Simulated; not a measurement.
# IYbBi2O4, r2SCAN: a self-consistent calculation at fixed positions

Program: an electronic-structure code (development build), plane waves with its own PAW datasets. The cell is strained, with displaced atoms. It was generated, and needn't be a real material.

## Input

Lengths are in Å, energies in eV and positions fractional. Keys for the starting density, mixing and convergence are left out.

```yaml
crystal:
  lattice:
    - [3.997549, -0.009251, 0.003451]
    - [-0.009251, 3.991581, -0.001862]
    - [0.008504, -0.004587, 9.853417]
  atoms:
    - { symbol: I, position: [0.000619, 0.018535, 0.485854] }
    - { symbol: Yb, position: [0.97536, 0.03033, 0.983252] }
    - { symbol: Bi, position: [0.510681, 0.494657, 0.743215] }
    - { symbol: Bi, position: [0.549009, 0.453229, 0.249931] }
    - { symbol: O, position: [0.525379, 0.999649, 0.871769] }
    - { symbol: O, position: [0.976291, 0.554587, 0.846805] }
    - { symbol: O, position: [0.461383, 0.967812, 0.132006] }
    - { symbol: O, position: [0.928069, 0.502229, 0.143792] }
kpoints:
  mp_grid: { grid: [5, 5, 2], shift: [0.5, 0.0, 0.5] }
magnetization:
  spin_polarized: false
scf:
  occupations: { method: fermi_dirac, width: 0.0103 }
  lower_state_search: standard
hamiltonian:
  pseudopotentials: { kind: paw }
  xc: r2scan
basis:
  ecutwfc: 500
```

## Result

- Free energy: -48433.0919 eV per cell, -6054.1365 eV per atom (its zero depends on the PAW datasets)
- Energy extrapolated to zero smearing: -48433.0886 eV per cell
- Valence electrons: 95
- k-points at the start of the run: 25
- Spin: not polarised

Electrons near each atom are the smooth valence density's integral over a sphere (radii in Å: I 1.40, Yb 1.40, Bi 1.40, O 0.95). The spheres may overlap, only waves up to 11 Å⁻¹ are summed, and the values aren't ionic charges.

| Atom | Electrons |
|---|---|
| I 1 | 15.12 |
| Yb 2 | 21.98 |
| Bi 3 | 12.62 |
| Bi 4 | 13.01 |
| O 5 | 5.69 |
| O 6 | 5.71 |
| O 7 | 5.62 |
| O 8 | 5.81 |

Long-wave Fourier components of the smooth valence density, as its integral over the cell times exp(-iG·r), in electrons:

| h k l | d, Å | Re | Im |
|---|---|---|---|
| 0 0 1 | 9.853 | 21.2 | 1.00 |
| 0 0 2 | 4.927 | 6.95 | 5.48 |
| 1 0 0 | 3.998 | 11.3 | 9.08 |
| 0 1 0 | 3.991 | 11.6 | -5.33 |
| 1 0 1 | 3.707 | 6.96 | 5.42 |
| 1 0 -1 | 3.702 | 3.97 | 3.35 |
| 0 1 -1 | 3.701 | 10.3 | -0.85 |
| 0 1 1 | 3.698 | 4.77 | 0.23 |
| 0 0 3 | 3.284 | -9.41 | 2.02 |
| 1 0 2 | 3.107 | 39.2 | 5.04 |
| 0 1 -2 | 3.103 | 43.7 | -8.76 |
| 1 0 -2 | 3.102 | 41.1 | -7.10 |
| 0 1 2 | 3.100 | 44.4 | 4.12 |
| 1 -1 0 | 2.831 | 21.3 | -1.96 |

This state isn't known to be the ground state.
